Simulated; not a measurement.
# O6Pd3LuBa2, a composed functional: a self-consistent calculation at fixed positions

Program: an electronic-structure code (development build), plane waves with its own PAW datasets. The cell is a known structure type with other elements put in, at an estimated volume. It was generated, and needn't be a real material.

## Input

Lengths are in Å, energies in eV and positions fractional. Keys for the starting density, mixing and convergence are left out.

```yaml
crystal:
  lattice:
    - [3.899775, 0.0, 0.0]
    - [0.0, 3.899775, 0.0]
    - [0.0, 0.0, 12.025635]
  atoms:
    - { symbol: O, position: [0.0, 0.0, 0.1521] }
    - { symbol: O, position: [0.0, 0.0, 0.8479] }
    - { symbol: Pd, position: [0.0, 0.0, 0.3636] }
    - { symbol: Pd, position: [0.0, 0.0, 0.6364] }
    - { symbol: Lu, position: [0.5, 0.5, 0.5] }
    - { symbol: Ba, position: [0.5, 0.5, 0.1957] }
    - { symbol: Ba, position: [0.5, 0.5, 0.8043] }
    - { symbol: Pd, position: [0.0, 0.0, 0.0] }
    - { symbol: O, position: [0.0, 0.5, 0.3816] }
    - { symbol: O, position: [0.5, 0.0, 0.3816] }
    - { symbol: O, position: [0.0, 0.5, 0.6184] }
    - { symbol: O, position: [0.5, 0.0, 0.6184] }
kpoints:
  mp_grid: { grid: [5, 5, 2], shift: [0.5, 0.5, 0.0] }
magnetization:
  spin_polarized: false
scf:
  occupations: { method: gaussian, width: 0.0412 }
  lower_state_search: "off"
hamiltonian:
  pseudopotentials: { kind: paw }
  xc: { exchange: r2scan, correlation: pbe }
total_charge: 1
basis:
  ecutwfc: 500
```

## Result

- Free energy: -51055.1945 eV per cell, -4254.5995 eV per atom (its zero depends on the PAW datasets)
- Energy extrapolated to zero smearing: -51055.1887 eV per cell
- Valence electrons: 134
- k-points at the start of the run: 12
- Spin: not polarised

Electrons near each atom are the smooth valence density's integral over a sphere (radii in Å: O 0.95, Pd 1.40, Lu 1.40, Ba 1.40). The spheres may overlap, only waves up to 11 Å⁻¹ are summed, and the values aren't ionic charges.

| Atom | Electrons |
|---|---|
| O 1 | 5.69 |
| O 2 | 5.69 |
| Pd 3 | 17.82 |
| Pd 4 | 17.82 |
| Lu 5 | 22.77 |
| Ba 6 | 7.33 |
| Ba 7 | 7.33 |
| Pd 8 | 17.78 |
| O 9 | 5.78 |
| O 10 | 5.78 |
| O 11 | 5.78 |
| O 12 | 5.78 |

Long-wave Fourier components of the smooth valence density, as its integral over the cell times exp(-iG·r), in electrons:

| h k l | d, Å | Re | Im |
|---|---|---|---|
| 0 0 1 | 12.026 | -34.0 | 0.00 |
| 0 0 2 | 6.013 | 20.3 | 0.00 |
| 0 0 3 | 4.008 | 11.1 | 0.00 |
| 0 1 0 | 3.900 | 21.6 | 0.00 |
| 1 0 0 | 3.900 | 21.6 | 0.00 |
| 0 1 1 | 3.710 | 17.7 | 0.00 |
| 0 1 -1 | 3.710 | 17.7 | 0.00 |
| 1 0 1 | 3.710 | 17.7 | 0.00 |
| 1 0 -1 | 3.710 | 17.7 | 0.00 |
| 0 1 2 | 3.272 | -6.20 | 0.00 |
| 0 1 -2 | 3.272 | -6.20 | 0.00 |
| 1 0 2 | 3.272 | -6.20 | 0.00 |
| 1 0 -2 | 3.272 | -6.20 | 0.00 |
| 0 0 4 | 3.006 | -16.4 | 0.00 |

This state isn't known to be the ground state.
